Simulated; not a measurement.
# O3Sn2Cs2, PBE: a self-consistent calculation at fixed positions

Program: an electronic-structure code (development build), plane waves with its own PAW datasets. The cell is a known structure type with other elements put in, at an estimated volume. It was generated, and needn't be a real material.

## Input

Lengths are in Å, energies in eV and positions fractional. Keys for the starting density, mixing and convergence are left out.

```yaml
crystal:
  lattice:
    - [3.11176, 1.796576, 4.952754]
    - [-3.11176, 1.796576, 4.952754]
    - [0.0, -3.593152, 4.952754]
  atoms:
    - { symbol: O, position: [0.0, 0.0, 0.5] }
    - { symbol: O, position: [0.5, 0.0, 0.0] }
    - { symbol: O, position: [0.0, 0.5, 0.0] }
    - { symbol: Sn, position: [0.24013, 0.24013, 0.24013] }
    - { symbol: Sn, position: [0.75987, 0.75987, 0.75987] }
    - { symbol: Cs, position: [0.0, 0.0, 0.0] }
    - { symbol: Cs, position: [0.5, 0.5, 0.5] }
kpoints:
  mp_grid: { grid: [4, 4, 4], shift: [0.5, 0.5, 0.5] }
magnetization:
  spin_polarized: false
scf:
  occupations: { method: fermi_dirac }
  lower_state_search: "off"
hamiltonian:
  pseudopotentials: { kind: paw }
  xc: pbe
basis:
  ecutwfc: 420
```

## Result

- Free energy: -25094.2815 eV per cell, -3584.8974 eV per atom (its zero depends on the PAW datasets)
- Energy extrapolated to zero smearing: -25094.2813 eV per cell
- Valence electrons: 64
- k-points at the start of the run: 10
- Spin: not polarised

Electrons near each atom are the smooth valence density's integral over a sphere (radii in Å: O 0.95, Sn 1.40, Cs 1.40). The spheres may overlap, only waves up to 11 Å⁻¹ are summed, and the values aren't ionic charges.

| Atom | Electrons |
|---|---|
| O 1 | 5.65 |
| O 2 | 5.65 |
| O 3 | 5.65 |
| Sn 4 | 12.35 |
| Sn 5 | 12.35 |
| Cs 6 | 6.74 |
| Cs 7 | 6.73 |

Long-wave Fourier components of the smooth valence density, as the integral over the cell of the density times exp(-iG·r), in electrons:

| h k l | d, Å | Re | Im |
|---|---|---|---|
| 0 0 1 | 5.067 | 6.92 | 0.00 |
| 0 1 0 | 5.067 | 6.92 | 0.00 |
| 1 0 0 | 5.067 | 6.92 | 0.00 |
| 1 1 1 | 4.953 | -20.6 | 0.00 |
| 0 1 1 | 4.363 | -15.6 | 0.00 |
| 1 0 1 | 4.363 | -15.6 | 0.00 |
| 1 1 0 | 4.363 | -15.6 | 0.00 |
| 0 1 -1 | 3.112 | 18.6 | 0.00 |
| 1 0 -1 | 3.112 | 18.6 | 0.00 |
| 1 -1 0 | 3.112 | 18.6 | 0.00 |
| 1 1 2 | 3.058 | 17.5 | 0.00 |
| 1 2 1 | 3.058 | 17.5 | 0.00 |
| 2 1 1 | 3.058 | 17.5 | 0.00 |
| 1 -1 1 | 2.652 | -11.7 | 0.00 |

This state isn't known to be the ground state.
